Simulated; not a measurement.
# CdSb4AuEr3Ni3, PBE: a self-consistent calculation at fixed positions

Program: an electronic-structure code (development build), plane waves with its own PAW datasets. The cell is a stack of two films. It was generated, and needn't be a real material.

## Input

Lengths are in Å, energies in eV and positions fractional. Keys for the starting density, mixing and convergence are left out.

```yaml
crystal:
  lattice:
    - [4.482943, -0.022289, -0.045822]
    - [2.260774, -3.829783, -0.077189]
    - [-0.160535, 0.219577, 15.718274]
  atoms:
    - { symbol: Cd, position: [0.708547, 0.045905, 0.168633] }
    - { symbol: Sb, position: [0.060577, 0.37632, 0.055078] }
    - { symbol: Au, position: [0.381838, 0.725967, 0.124347] }
    - { symbol: Er, position: [0.504143, 0.939166, 0.44457] }
    - { symbol: Er, position: [0.83876, 0.253833, 0.673699] }
    - { symbol: Er, position: [0.168059, 0.622659, 0.91741] }
    - { symbol: Ni, position: [0.143998, 0.640778, 0.382661] }
    - { symbol: Ni, position: [0.498468, 0.942524, 0.614709] }
    - { symbol: Ni, position: [0.845521, 0.259636, 0.857426] }
    - { symbol: Sb, position: [0.840463, 0.293983, 0.32663] }
    - { symbol: Sb, position: [0.152802, 0.599291, 0.567106] }
    - { symbol: Sb, position: [0.501929, 0.965655, 0.800985] }
kpoints:
  mp_grid: { grid: [5, 5, 2], shift: [0.0, 0.0, 0.5] }
magnetization:
  spin_polarized: false
scf:
  occupations: { method: fermi_dirac }
  lower_state_search: "off"
hamiltonian:
  pseudopotentials: { kind: paw }
  xc: pbe
basis:
  ecutwfc: 420
```

## Result

- Free energy: -101123.2968 eV per cell, -8426.9414 eV per atom (its zero depends on the PAW datasets)
- Energy extrapolated to zero smearing: -101122.3832 eV per cell
- Valence electrons: 219
- k-points at the start of the run: 25
- Spin: not polarised

Electrons near each atom are the smooth valence density's integral over a sphere (radii in Å: Cd 1.40, Sb 1.40, Au 1.40, Er 1.40, Ni 1.38). The spheres may overlap, only waves up to 11 Å⁻¹ are summed, and the values aren't ionic charges.

| Atom | Electrons |
|---|---|
| Cd 1 | 18.89 |
| Sb 2 | 13.26 |
| Au 3 | 18.00 |
| Er 4 | 20.13 |
| Er 5 | 20.13 |
| Er 6 | 20.20 |
| Ni 7 | 17.60 |
| Ni 8 | 17.79 |
| Ni 9 | 17.67 |
| Sb 10 | 13.15 |
| Sb 11 | 13.29 |
| Sb 12 | 13.24 |

Long-wave Fourier components of the smooth valence density, as its integral over the cell times exp(-iG·r), in electrons:

| h k l | d, Å | Re | Im |
|---|---|---|---|
| 0 0 1 | 15.711 | -5.85 | 7.84 |
| 0 0 2 | 7.856 | 5.59 | -2.22 |
| 0 0 3 | 5.237 | -10.2 | -7.42 |
| 0 0 4 | 3.928 | -75.4 | 11.7 |
| 1 1 0 | 3.881 | 1.93 | 4.27 |
| 1 0 0 | 3.849 | -0.14 | 2.38 |
| 0 1 0 | 3.817 | 10.7 | 3.36 |
| 1 1 -1 | 3.796 | 4.11 | 5.07 |
| 1 0 -1 | 3.741 | 23.2 | -4.80 |
| 1 1 1 | 3.741 | 34.8 | -1.23 |
| 1 0 1 | 3.736 | 10.4 | 0.69 |
| 0 1 -1 | 3.733 | -34.4 | -13.1 |
| 0 1 1 | 3.686 | -0.78 | -6.20 |
| 1 1 -2 | 3.525 | -13.3 | 7.55 |

This state isn't known to be the ground state.
